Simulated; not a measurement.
# Br16Zn8, PBE: a self-consistent calculation at fixed positions

Program: an electronic-structure code (development build), plane waves with its own PAW datasets. The cell is a crystal's, with a point defect. It was generated, and needn't be a real material.

## Input

Lengths are in Å, energies in eV and positions fractional. Keys for the starting density, mixing and convergence are left out.

```yaml
crystal:
  lattice:
    - [5.746049, 3.398947, -0.021075]
    - [-3.736942, 6.635503, 0.013988]
    - [-0.044238, -8.5e-05, 12.344088]
  atoms:
    - { symbol: Br, position: [0.156013, 0.225449, 0.999819] }
    - { symbol: Br, position: [0.182811, 0.770723, 0.010382] }
    - { symbol: Br, position: [0.674733, 0.007247, 0.003274] }
    - { symbol: Br, position: [0.660079, 0.486916, 0.011088] }
    - { symbol: Br, position: [0.342991, 0.508001, 0.503841] }
    - { symbol: Br, position: [0.357194, 0.016417, 0.514314] }
    - { symbol: Br, position: [0.840874, 0.222104, 0.50091] }
    - { symbol: Br, position: [0.835496, 0.742876, 0.5032] }
    - { symbol: Zn, position: [0.127902, 0.265919, 0.37416] }
    - { symbol: Zn, position: [0.170943, 0.736089, 0.370594] }
    - { symbol: Zn, position: [0.680441, 0.967294, 0.369904] }
    - { symbol: Zn, position: [0.658555, 0.470438, 0.375757] }
    - { symbol: Zn, position: [0.316973, 0.53165, 0.873038] }
    - { symbol: Br, position: [0.306619, 0.982309, 0.875132] }
    - { symbol: Zn, position: [0.859257, 0.258259, 0.843369] }
    - { symbol: Zn, position: [0.849729, 0.759342, 0.878859] }
    - { symbol: Br, position: [0.992438, 0.977491, 0.250522] }
    - { symbol: Br, position: [0.002491, 0.492051, 0.255574] }
    - { symbol: Br, position: [0.47438, 0.749802, 0.243983] }
    - { symbol: Br, position: [0.509716, 0.211384, 0.257744] }
    - { symbol: Zn, position: [0.022993, 0.004425, 0.756395] }
    - { symbol: Br, position: [0.992645, 0.510409, 0.763891] }
    - { symbol: Br, position: [0.471382, 0.724587, 0.733319] }
    - { symbol: Br, position: [0.495339, 0.257525, 0.721884] }
kpoints:
  mp_grid: { grid: [3, 3, 2], shift: [0.5, 0.5, 0.5] }
magnetization:
  spin_polarized: false
scf:
  occupations: { method: fermi_dirac }
  lower_state_search: "off"
hamiltonian:
  pseudopotentials: { kind: paw }
  xc: pbe
basis:
  ecutwfc: 420
```

## Result

- Free energy: -71093.1956 eV per cell, -2962.2165 eV per atom (its zero depends on the PAW datasets)
- Energy extrapolated to zero smearing: -71093.0663 eV per cell
- Valence electrons: 208
- k-points at the start of the run: 9
- Spin: not polarised

Electrons near each atom are the smooth valence density's integral over a sphere (radii in Å: Br 1.40, Zn 1.40). The spheres may overlap, only waves up to 11 Å⁻¹ are summed, and the values aren't ionic charges.

| Atom | Electrons |
|---|---|
| Br 1 | 6.01 |
| Br 2 | 6.07 |
| Br 3 | 6.03 |
| Br 4 | 5.98 |
| Br 5 | 6.05 |
| Br 6 | 6.02 |
| Br 7 | 6.08 |
| Br 8 | 6.04 |
| Zn 9 | 10.99 |
| Zn 10 | 10.98 |
| Zn 11 | 11.05 |
| Zn 12 | 10.86 |
| Zn 13 | 10.94 |
| Br 14 | 6.14 |
| Zn 15 | 11.05 |
| Zn 16 | 10.91 |
| Br 17 | 6.08 |
| Br 18 | 6.10 |
| Br 19 | 6.05 |
| Br 20 | 6.06 |
| Zn 21 | 11.12 |
| Br 22 | 6.16 |
| Br 23 | 6.03 |
| Br 24 | 5.97 |

Long-wave Fourier components of the smooth valence density, as its integral over the cell times exp(-iG·r), in electrons:

| h k l | d, Å | Re | Im |
|---|---|---|---|
| 0 0 1 | 12.344 | -5.84 | 2.08 |
| 0 1 0 | 7.614 | 0.94 | 2.74 |
| 1 0 0 | 6.675 | 13.0 | 1.21 |
| 0 1 1 | 6.491 | 0.56 | 5.03 |
| 0 1 -1 | 6.469 | -1.41 | 3.41 |
| 0 0 2 | 6.172 | -9.60 | 75.6 |
| 1 0 -1 | 5.887 | 3.87 | -9.60 |
| 1 0 1 | 5.856 | 6.55 | 7.72 |
| 1 1 0 | 5.073 | 14.3 | 2.13 |
| 1 -1 0 | 4.967 | 2.83 | 8.80 |
| 0 1 2 | 4.803 | -6.38 | -4.85 |
| 0 1 -2 | 4.786 | -0.92 | 9.21 |
| 1 1 -1 | 4.696 | 1.90 | -8.92 |
| 1 1 1 | 4.688 | 4.32 | 9.96 |

This state isn't known to be the ground state.
